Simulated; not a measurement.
# O2CuLi, ωPBEh: a self-consistent calculation at fixed positions

Program: an electronic-structure code (development build), plane waves with its own PAW datasets. The cell is a known structure type with other elements put in, at an estimated volume. It was generated, and needn't be a real material.

## Input

Lengths are in Å, energies in eV and positions fractional. Keys for the starting density, mixing and convergence are left out.

```yaml
crystal:
  lattice:
    - [1.423637, 2.465806, 0.0]
    - [-1.423637, 2.465806, 0.0]
    - [0.0, -1.64387, 4.738039]
  atoms:
    - { symbol: O, position: [0.2268, 0.2268, 0.6804] }
    - { symbol: O, position: [0.7732, 0.7732, 0.3196] }
    - { symbol: Cu, position: [0.0, 0.0, 0.0], spin: 1.0 }
    - { symbol: Li, position: [0.5, 0.5, 0.5] }
kpoints:
  mp_grid: { grid: [7, 7, 4], shift: [0, 0, 0] }
magnetization:
  spin_polarized: true
scf:
  occupations: { method: fermi_dirac, width: 0.0733 }
hamiltonian:
  pseudopotentials: { kind: paw }
  xc: wpbeh
basis:
  ecutwfc: 420
```

## Result

- Free energy: -7960.7977 eV per cell, -1990.1994 eV per atom (its zero depends on the PAW datasets)
- Energy extrapolated to zero smearing: -7960.7933 eV per cell
- Valence electrons: 34
- k-points at the start of the run: 60
- Spin: collinear
- Total spin moment of the cell: about 2.0 μB

Electrons near each atom are the smooth valence density's integral over a sphere (radii in Å: O 0.95, Cu 1.40, Li 1.40). The spheres may overlap, only waves up to 11 Å⁻¹ are summed, and the values aren't ionic charges. The spin moments are the program's own, from other spheres that don't overlap.

| Atom | Electrons | Spin moment, μB |
|---|---|---|
| O 1 | 5.56 | 0.65 |
| O 2 | 5.56 | 0.65 |
| Cu 3 | 18.22 | 0.69 |
| Li 4 | 5.36 | 0.01 |

Long-wave Fourier components of the smooth valence density, as its integral over the cell times exp(-iG·r), in electrons:

| h k l | d, Å | Re | Im |
|---|---|---|---|
| 0 0 1 | 4.738 | 9.75 | 0.00 |
| 0 1 0 | 2.429 | 12.4 | 0.00 |
| 1 1 -1 | 2.429 | 12.3 | 0.00 |
| 1 0 0 | 2.429 | 12.4 | 0.00 |
| 0 0 2 | 2.369 | 9.71 | 0.00 |
| 0 1 -1 | 2.330 | 7.45 | 0.00 |
| 1 1 0 | 2.330 | 7.46 | 0.00 |
| 1 0 -1 | 2.330 | 7.45 | 0.00 |
| 0 1 1 | 2.026 | 18.1 | 0.00 |
| 1 1 -2 | 2.026 | 18.1 | 0.00 |
| 1 0 1 | 2.026 | 18.1 | 0.00 |
| 1 1 1 | 1.863 | 12.9 | 0.00 |
| 0 1 -2 | 1.863 | 12.9 | 0.00 |
| 1 0 -2 | 1.863 | 12.9 | 0.00 |

This state isn't known to be the ground state.
